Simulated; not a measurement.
# YHg, r2SCAN: a self-consistent calculation at fixed positions

Program: an electronic-structure code (development build), plane waves with its own PAW datasets. The cell matches entry 1523310 of the Crystallography Open Database, at 1.040 times its volume per atom.

## Input

Lengths are in Å, energies in eV and positions fractional. Keys for the starting density, mixing and convergence are left out.

```yaml
crystal:
  lattice:
    - [3.73017223, 0.0, 0.0]
    - [0.0, 3.73017223, 0.0]
    - [0.0, 0.0, 3.73017223]
  atoms:
    - { symbol: "Y", position: [0.5, 0.5, 0.5] }
    - { symbol: Hg, position: [0.0, 0.0, 0.0] }
kpoints:
  mp_grid: { grid: [5, 5, 5], shift: [0.0, 0.0, 0.0] }
magnetization:
  spin_polarized: false
scf:
  occupations: { method: fermi_dirac, width: 0.0277 }
  lower_state_search: "off"
hamiltonian:
  pseudopotentials: { kind: paw }
  xc: r2scan
basis:
  ecutwfc: 500
```

## Result

- Free energy: -17688.6616 eV per cell, -8844.3308 eV per atom (its zero depends on the PAW datasets)
- Energy extrapolated to zero smearing: -17688.6546 eV per cell
- Valence electrons: 31
- k-points at the start of the run: 10
- Spin: not polarised

Electrons near each atom are the smooth valence density's integral over a sphere (radii in Å: Y 1.40, Hg 1.40). The spheres may overlap, only waves up to 11 Å⁻¹ are summed, and the values aren't ionic charges.

| Atom | Electrons |
|---|---|
| Y 1 | 8.75 |
| Hg 2 | 18.70 |

Long-wave Fourier components of the smooth valence density, as its integral over the cell times exp(-iG·r), in electrons:

| h k l | d, Å | Re | Im |
|---|---|---|---|
| 0 0 1 | 3.730 | 8.19 | 0.00 |
| 0 1 0 | 3.730 | 8.19 | 0.00 |
| 1 0 0 | 3.730 | 8.19 | 0.00 |
| 0 1 1 | 2.638 | 15.5 | 0.00 |
| 0 1 -1 | 2.638 | 15.5 | 0.00 |
| 1 0 1 | 2.638 | 15.5 | 0.00 |
| 1 0 -1 | 2.638 | 15.5 | 0.00 |
| 1 1 0 | 2.638 | 15.5 | 0.00 |
| 1 -1 0 | 2.638 | 15.5 | 0.00 |
| 1 1 1 | 2.154 | 5.21 | 0.00 |
| 1 1 -1 | 2.154 | 5.21 | 0.00 |
| 1 -1 1 | 2.154 | 5.21 | 0.00 |
| 1 -1 -1 | 2.154 | 5.21 | 0.00 |
| 0 0 2 | 1.865 | 9.31 | 0.00 |

This state isn't known to be the ground state.
